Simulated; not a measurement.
# Hg8La4, PBE: a self-consistent calculation at fixed positions

Program: an electronic-structure code (development build), plane waves with its own PAW datasets. The cell is disordered. It was generated, and needn't be a real material.

## Input

Lengths are in Å, energies in eV and positions fractional. Keys for the starting density, mixing and convergence are left out.

```yaml
crystal:
  lattice:
    - [7.733202, -0.693264, 0.608324]
    - [-0.726983, 7.427147, -0.437899]
    - [0.852013, 1.425936, 6.245327]
  atoms:
    - { symbol: Hg, position: [0.139953, 0.260488, 0.883242] }
    - { symbol: Hg, position: [0.372857, 0.746018, 0.315982] }
    - { symbol: Hg, position: [0.373659, 0.593196, 0.841913] }
    - { symbol: Hg, position: [0.033994, 0.819027, 0.599151] }
    - { symbol: Hg, position: [0.866185, 0.068326, 0.407105] }
    - { symbol: Hg, position: [0.367313, 0.165612, 0.140838] }
    - { symbol: Hg, position: [0.263157, 0.349187, 0.465833] }
    - { symbol: Hg, position: [0.044555, 0.42086, 0.209068] }
    - { symbol: La, position: [0.453371, 0.027364, 0.633523] }
    - { symbol: La, position: [0.063767, 0.843987, 0.085186] }
    - { symbol: La, position: [0.82618, 0.388909, 0.686001] }
    - { symbol: La, position: [0.656464, 0.499825, 0.201314] }
kpoints:
  mp_grid: { grid: [3, 3, 3], shift: [0.0, 0.0, 0.5] }
magnetization:
  spin_polarized: false
scf:
  occupations: { method: fermi_dirac }
  lower_state_search: "off"
hamiltonian:
  pseudopotentials: { kind: paw }
  xc: pbe
basis:
  ecutwfc: 420
```

## Result

- Free energy: -135508.2836 eV per cell, -11292.3570 eV per atom (its zero depends on the PAW datasets)
- Energy extrapolated to zero smearing: -135508.1082 eV per cell
- Valence electrons: 204
- k-points at the start of the run: 14
- Spin: not polarised

Electrons near each atom are the smooth valence density's integral over a sphere (radii in Å: Hg 1.40, La 1.40). The spheres may overlap, only waves up to 11 Å⁻¹ are summed, and the values aren't ionic charges.

| Atom | Electrons |
|---|---|
| Hg 1 | 18.85 |
| Hg 2 | 18.62 |
| Hg 3 | 18.59 |
| Hg 4 | 18.64 |
| Hg 5 | 18.67 |
| Hg 6 | 18.70 |
| Hg 7 | 18.81 |
| Hg 8 | 18.83 |
| La 9 | 8.19 |
| La 10 | 8.26 |
| La 11 | 8.21 |
| La 12 | 8.24 |

Long-wave Fourier components of the smooth valence density, as its integral over the cell times exp(-iG·r), in electrons:

| h k l | d, Å | Re | Im |
|---|---|---|---|
| 1 0 0 | 7.457 | 18.8 | -58.3 |
| 0 1 0 | 7.203 | -12.1 | -20.0 |
| 0 0 1 | 6.231 | -14.3 | -22.0 |
| 1 -1 0 | 5.881 | 11.9 | 24.4 |
| 1 0 1 | 5.407 | -11.2 | -10.4 |
| 0 1 1 | 5.236 | -24.5 | -12.0 |
| 1 1 0 | 4.683 | -0.53 | 3.19 |
| 1 1 1 | 4.333 | -23.8 | -9.52 |
| 1 0 -1 | 4.332 | -9.13 | -15.7 |
| 0 1 -1 | 4.320 | -8.05 | -8.72 |
| 1 -1 1 | 4.316 | 7.17 | 3.59 |
| 1 -1 -1 | 4.239 | -1.29 | -17.3 |
| 2 0 0 | 3.728 | 8.16 | 31.1 |
| 2 -1 0 | 3.663 | 19.8 | -12.0 |

This state isn't known to be the ground state.
